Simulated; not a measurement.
# In4Ca4Ag4, r2SCAN: a self-consistent calculation at fixed positions

Program: an electronic-structure code (development build), plane waves with its own PAW datasets. The cell is a known structure type with other elements put in, then strained and with its atoms displaced. It was generated, and needn't be a real material.

## Input

Lengths are in Å, energies in eV and positions fractional. Keys for the starting density, mixing and convergence are left out.

```yaml
crystal:
  lattice:
    - [7.588416, -0.141761, 0.18657]
    - [-0.088221, 4.723935, 0.042619]
    - [0.212147, 0.077872, 8.2821]
  atoms:
    - { symbol: In, position: [0.163497, 0.253038, 0.048485] }
    - { symbol: In, position: [0.329937, 0.739133, 0.575081] }
    - { symbol: In, position: [0.665154, 0.255022, 0.423695] }
    - { symbol: In, position: [0.834605, 0.722187, 0.92423] }
    - { symbol: Ca, position: [0.025932, 0.27195, 0.68739] }
    - { symbol: Ca, position: [0.478828, 0.775868, 0.175498] }
    - { symbol: Ca, position: [0.513054, 0.266065, 0.803979] }
    - { symbol: Ca, position: [0.979138, 0.750509, 0.31332] }
    - { symbol: Ag, position: [0.276971, 0.259234, 0.385091] }
    - { symbol: Ag, position: [0.232589, 0.749924, 0.873909] }
    - { symbol: Ag, position: [0.787241, 0.231936, 0.104733] }
    - { symbol: Ag, position: [0.710065, 0.738467, 0.623898] }
kpoints:
  mp_grid: { grid: [3, 4, 2], shift: [0.0, 0.0, 0.0] }
magnetization:
  spin_polarized: false
scf:
  occupations: { method: gaussian, width: 0.0486 }
  lower_state_search: "off"
hamiltonian:
  pseudopotentials: { kind: paw }
  xc: r2scan
basis:
  ecutwfc: 500
```

## Result

- Free energy: -60154.6785 eV per cell, -5012.8899 eV per atom (its zero depends on the PAW datasets)
- Energy extrapolated to zero smearing: -60154.6753 eV per cell
- Valence electrons: 168
- k-points at the start of the run: 14
- Spin: not polarised

Electrons near each atom are the smooth valence density's integral over a sphere (radii in Å: In 1.40, Ca 1.40, Ag 1.40). The spheres may overlap, only waves up to 11 Å⁻¹ are summed, and the values aren't ionic charges.

| Atom | Electrons |
|---|---|
| In 1 | 11.52 |
| In 2 | 11.57 |
| In 3 | 11.49 |
| In 4 | 11.54 |
| Ca 5 | 8.39 |
| Ca 6 | 8.36 |
| Ca 7 | 8.41 |
| Ca 8 | 8.35 |
| Ag 9 | 18.11 |
| Ag 10 | 18.23 |
| Ag 11 | 18.16 |
| Ag 12 | 18.15 |

Long-wave Fourier components of the smooth valence density, as its integral over the cell times exp(-iG·r), in electrons:

| h k l | d, Å | Re | Im |
|---|---|---|---|
| 0 0 1 | 8.273 | 1.46 | 4.84 |
| 1 0 0 | 7.577 | -1.02 | -1.52 |
| 1 0 1 | 5.734 | 18.7 | -0.08 |
| 1 0 -1 | 5.452 | 15.1 | 3.08 |
| 0 1 0 | 4.721 | -3.83 | -0.11 |
| 0 0 2 | 4.137 | 10.7 | 1.56 |
| 0 1 1 | 4.136 | -28.5 | -5.43 |
| 1 -1 0 | 4.077 | -0.86 | 3.22 |
| 0 1 -1 | 4.066 | 33.6 | 3.98 |
| 1 1 0 | 3.940 | -1.07 | -2.24 |
| 2 0 0 | 3.788 | -46.3 | 1.11 |
| 1 0 2 | 3.711 | 32.0 | 1.88 |
| 1 -1 1 | 3.672 | -15.4 | 2.79 |
| 1 -1 -1 | 3.642 | -16.8 | 1.49 |

This state isn't known to be the ground state.
